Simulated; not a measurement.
# NaCrS2, HSE06: a self-consistent calculation at fixed positions

Program: an electronic-structure code (development build), plane waves with its own PAW datasets. The cell is a known structure type with other elements put in, at an estimated volume. It was generated, and needn't be a real material.

## Input

Lengths are in Å, energies in eV and positions fractional. Keys for the starting density, mixing and convergence are left out.

```yaml
crystal:
  lattice:
    - [1.78573433, 3.09297684, 0.0]
    - [-1.78573433, 3.09297684, 0.0]
    - [0.0, -2.06198456, 6.45498768]
  atoms:
    - { symbol: Na, position: [0.5, 0.5, 0.5] }
    - { symbol: Cr, position: [0.0, 0.0, 0.0], spin: 3.0 }
    - { symbol: S, position: [0.2655, 0.2655, 0.7965] }
    - { symbol: S, position: [0.7345, 0.7345, 0.2035] }
kpoints:
  mp_grid: { grid: [4, 4, 2], shift: [0, 0, 0] }
magnetization:
  spin_polarized: true
scf:
  occupations: { method: gaussian, width: 0.158 }
hamiltonian:
  pseudopotentials: { kind: paw }
  xc: hse06
basis:
  ecutwfc: 420
```

## Result

The hybrid ran on the mesh above. Its free energy and density were then corrected to a 6×6×3 mesh, by adding the change that a PBE run showed between the two meshes.

- Free energy: -6673.1782 eV per cell, -1668.2945 eV per atom (its zero depends on the PAW datasets)
- Valence electrons: 35
- k-points at the start of the run: 14
- Spin: collinear
- Total spin moment of the cell: about 3.0 μB

Electrons near each atom are the smooth valence density's integral over a sphere (radii in Å: Na 1.40, Cr 1.40, S 1.32). The spheres may overlap, only waves up to 11 Å⁻¹ are summed, and the values aren't ionic charges. The spin moments are the program's own, from other spheres that don't overlap.

| Atom | Electrons | Spin moment, μB |
|---|---|---|
| Na 1 | 8.32 | 0.00 |
| Cr 2 | 13.24 | 2.90 |
| S 3 | 5.46 | -0.09 |
| S 4 | 5.46 | -0.09 |

Long-wave Fourier components of the smooth valence density, as its integral over the cell times exp(-iG·r), in electrons:

| h k l | d, Å | Re | Im |
|---|---|---|---|
| 0 0 1 | 6.455 | 7.30 | 0.00 |
| 0 0 2 | 3.228 | 11.5 | 0.00 |
| 0 1 0 | 3.054 | 2.17 | 0.00 |
| 1 0 0 | 3.054 | 2.17 | 0.00 |
| 1 1 -1 | 3.054 | 2.17 | 0.00 |
| 0 1 -1 | 2.946 | 10.7 | 0.00 |
| 1 0 -1 | 2.946 | 10.7 | 0.00 |
| 1 1 0 | 2.946 | 10.7 | 0.00 |
| 0 1 1 | 2.607 | 18.4 | 0.00 |
| 1 0 1 | 2.607 | 18.4 | 0.00 |
| 1 1 -2 | 2.607 | 18.4 | 0.00 |
| 0 1 -2 | 2.417 | 0.37 | 0.00 |
| 1 0 -2 | 2.417 | 0.37 | 0.00 |
| 1 1 1 | 2.417 | 0.37 | 0.00 |

This state isn't known to be the ground state. A hybrid can settle in a wrong state on a partly filled d or f shell, so these values are doubtful.
